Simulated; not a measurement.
# Cr2F4, r2SCAN: a self-consistent calculation at fixed positions

Program: an electronic-structure code (development build), plane waves with its own PAW datasets. The cell is a known structure type with other elements put in, at an estimated volume. It was generated, and needn't be a real material.

## Input

Lengths are in Å, energies in eV and positions fractional. Keys for the starting density, mixing and convergence are left out.

```yaml
crystal:
  lattice:
    - [4.91010366, 0.0, 0.0]
    - [0.0, 4.91010366, 0.0]
    - [0.0, 0.0, 3.22766487]
  atoms:
    - { symbol: Cr, position: [0.0, 0.0, 0.0], spin: 3.0 }
    - { symbol: Cr, position: [0.5, 0.5, 0.5], spin: -3.0 }
    - { symbol: F, position: [0.304, 0.304, 0.0] }
    - { symbol: F, position: [0.696, 0.696, 0.0] }
    - { symbol: F, position: [0.804, 0.196, 0.5] }
    - { symbol: F, position: [0.196, 0.804, 0.5] }
kpoints:
  mp_grid: { grid: [4, 4, 6], shift: [0.0, 0.0, 0.0] }
magnetization:
  spin_polarized: true
scf:
  occupations: { method: fermi_dirac, width: 0.0237 }
hamiltonian:
  pseudopotentials: { kind: paw }
  xc: r2scan
basis:
  ecutwfc: 500
```

## Result

- Free energy: -10008.4636 eV per cell, -1668.0773 eV per atom (its zero depends on the PAW datasets)
- Energy extrapolated to zero smearing: -10008.4613 eV per cell
- Valence electrons: 56
- k-points at the start of the run: 28
- Spin: collinear
- Total spin moment of the cell: about -8.0 μB

Electrons near each atom are the smooth valence density's integral over a sphere (radii in Å: Cr 1.40, F 0.96). The spheres may overlap, only waves up to 11 Å⁻¹ are summed, and the values aren't ionic charges. The spin moments are the program's own, from other spheres that don't overlap.

| Atom | Electrons | Spin moment, μB |
|---|---|---|
| Cr 1 | 13.15 | -3.31 |
| Cr 2 | 13.15 | -3.31 |
| F 3 | 6.75 | -0.02 |
| F 4 | 6.75 | -0.02 |
| F 5 | 6.75 | -0.02 |
| F 6 | 6.75 | -0.02 |

Long-wave Fourier components of the smooth valence density, as the integral over the cell of the density times exp(-iG·r), in electrons:

| h k l | d, Å | Re | Im |
|---|---|---|---|
| 1 1 0 | 3.472 | 22.8 | 0.00 |
| 1 -1 0 | 3.472 | 22.8 | 0.00 |
| 0 1 1 | 2.697 | 10.6 | 0.00 |
| 0 1 -1 | 2.697 | 10.6 | 0.00 |
| 1 0 1 | 2.697 | 10.6 | 0.00 |
| 1 0 -1 | 2.697 | 10.6 | 0.00 |
| 0 2 0 | 2.455 | 1.34 | 0.00 |
| 2 0 0 | 2.455 | 1.34 | 0.00 |
| 1 1 1 | 2.364 | -16.7 | 0.00 |
| 1 1 -1 | 2.364 | -16.7 | 0.00 |
| 1 -1 1 | 2.364 | 16.7 | 0.00 |
| 1 -1 -1 | 2.364 | 16.7 | 0.00 |
| 1 2 0 | 2.196 | 10.4 | 0.00 |
| 1 -2 0 | 2.196 | -10.4 | 0.00 |

This state isn't known to be the ground state.
